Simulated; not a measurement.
# La3Mg3Tl3, a composed functional: a self-consistent calculation at fixed positions

Program: an electronic-structure code (development build), plane waves with its own PAW datasets. The cell is a slab in vacuum. It was generated, and needn't be a real material.

## Input

Lengths are in Å, energies in eV and positions fractional. Keys for the starting density, mixing and convergence are left out.

```yaml
crystal:
  lattice:
    - [9.378763, 0.0, 0.0]
    - [3.261304, 6.996346, 0.0]
    - [0.0, 0.0, 20.4744965]
  atoms:
    - { symbol: La, position: [0.216788, 0.316253, 0.52798518] }
    - { symbol: La, position: [0.528771, 0.516652, 0.4365193] }
    - { symbol: La, position: [0.596437, 0.960008, 0.42842286] }
    - { symbol: Mg, position: [0.063362, 0.724601, 0.41515062] }
    - { symbol: Mg, position: [0.899342, 0.201605, 0.47629805] }
    - { symbol: Mg, position: [0.558156, 0.864075, 0.58484938] }
    - { symbol: Tl, position: [0.204633, 0.965791, 0.52436933] }
    - { symbol: Tl, position: [0.784879, 0.56235, 0.50512804] }
    - { symbol: Tl, position: [0.58392, 0.191249, 0.54896861] }
kpoints:
  mp_grid: { grid: [2, 3, 1], shift: [0.0, 0.5, 0.0] }
magnetization:
  spin_polarized: false
scf:
  occupations: { method: gaussian, width: 0.195 }
  lower_state_search: "off"
hamiltonian:
  pseudopotentials: { kind: paw }
  xc: { exchange: r2scan, correlation: pbesol }
efield:
  axis: 3
  dipole_correction: true
basis:
  ecutwfc: 500
```

## Result

- Free energy: -59021.5897 eV per cell, -6557.9544 eV per atom (its zero depends on the PAW datasets)
- Energy extrapolated to zero smearing: -59021.4925 eV per cell
- Valence electrons: 102
- k-points at the start of the run: 4
- Spin: not polarised

Electrons near each atom are the smooth valence density's integral over a sphere (radii in Å: La 1.40, Mg 1.40, Tl 1.40). The spheres may overlap, only waves up to 11 Å⁻¹ are summed, and the values aren't ionic charges.

| Atom | Electrons |
|---|---|
| La 1 | 8.20 |
| La 2 | 8.19 |
| La 3 | 8.18 |
| Mg 4 | 8.64 |
| Mg 5 | 8.87 |
| Mg 6 | 8.77 |
| Tl 7 | 11.38 |
| Tl 8 | 11.47 |
| Tl 9 | 11.41 |

Long-wave Fourier components of the smooth valence density, as the integral over the cell of the density times exp(-iG·r), in electrons:

| h k l | d, Å | Re | Im |
|---|---|---|---|
| 0 0 1 | 20.474 | -94.6 | -2.11 |
| 0 0 2 | 10.237 | 74.9 | 2.64 |
| 1 0 0 | 8.501 | -11.7 | 9.33 |
| 1 0 1 | 7.851 | 11.0 | -14.0 |
| 1 0 -1 | 7.851 | 8.46 | -3.16 |
| 1 1 0 | 7.060 | -6.04 | -6.64 |
| 0 1 0 | 6.996 | 8.30 | -1.76 |
| 0 0 3 | 6.825 | -49.2 | -1.02 |
| 1 1 1 | 6.675 | 9.32 | 1.65 |
| 1 1 -1 | 6.675 | 0.83 | 13.7 |
| 0 1 1 | 6.620 | -2.08 | 8.43 |
| 0 1 -1 | 6.620 | -12.3 | -1.71 |
| 1 0 2 | 6.540 | -7.01 | 16.1 |
| 1 0 -2 | 6.540 | -1.79 | -2.76 |

This state isn't known to be the ground state.
